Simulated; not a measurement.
# P, r2SCAN: a self-consistent calculation at fixed positions

Program: an electronic-structure code (development build), plane waves with its own PAW datasets. The system is an isolated atom, molecule or cluster in a periodic box.

## Input

Lengths are in Å, energies in eV and positions fractional. Keys for the starting density, mixing and convergence are left out.

```yaml
crystal:
  lattice:
    - [8.71959, 0.0, 0.0]
    - [0.0, 11.604965, 0.0]
    - [0.0, 0.0, 8.679306]
  atoms:
    - { symbol: P, position: [0.865863, 0.891609, 0.886358] }
kpoints:
  mp_grid: { grid: [1, 1, 1], shift: [0.0, 0.0, 0.0] }
magnetization:
  spin_polarized: false
scf:
  occupations: { method: fermi_dirac, width: 0.0402 }
  lower_state_search: "off"
hamiltonian:
  pseudopotentials: { kind: paw }
  xc: r2scan
basis:
  ecutwfc: 500
```

## Result

- Free energy: -753.4698 eV per cell, -753.4698 eV per atom (its zero depends on the PAW datasets)
- Energy extrapolated to zero smearing: -753.3862 eV per cell
- Valence electrons: 5
- k-points at the start of the run: 1
- Spin: not polarised

Electrons near each atom are the smooth valence density's integral over a sphere (radii in Å: P 1.39). The spheres may overlap, only waves up to 11 Å⁻¹ are summed, and the values aren't ionic charges.

| Atom | Electrons |
|---|---|
| P 1 | 3.68 |

Long-wave Fourier components of the smooth valence density, as its integral over the cell times exp(-iG·r), in electrons:

| h k l | d, Å | Re | Im |
|---|---|---|---|
| 0 1 0 | 11.605 | 3.59 | 2.91 |
| 1 0 0 | 8.720 | 2.90 | 3.25 |
| 0 0 1 | 8.679 | 3.29 | 2.85 |
| 1 1 0 | 6.971 | 0.19 | 4.03 |
| 1 -1 0 | 6.971 | 3.98 | 0.65 |
| 0 1 1 | 6.950 | 0.70 | 3.97 |
| 0 1 -1 | 6.950 | 4.03 | -0.13 |
| 1 0 1 | 6.151 | 0.05 | 3.80 |
| 1 0 -1 | 6.151 | 3.77 | 0.49 |
| 0 2 0 | 5.803 | 0.76 | 3.60 |
| 1 1 1 | 5.435 | -2.18 | 2.77 |
| 1 1 -1 | 5.435 | 2.43 | 2.55 |
| 1 -1 1 | 5.435 | 2.26 | 2.71 |
| 1 -1 -1 | 5.435 | 3.00 | -1.85 |

This state isn't known to be the ground state.
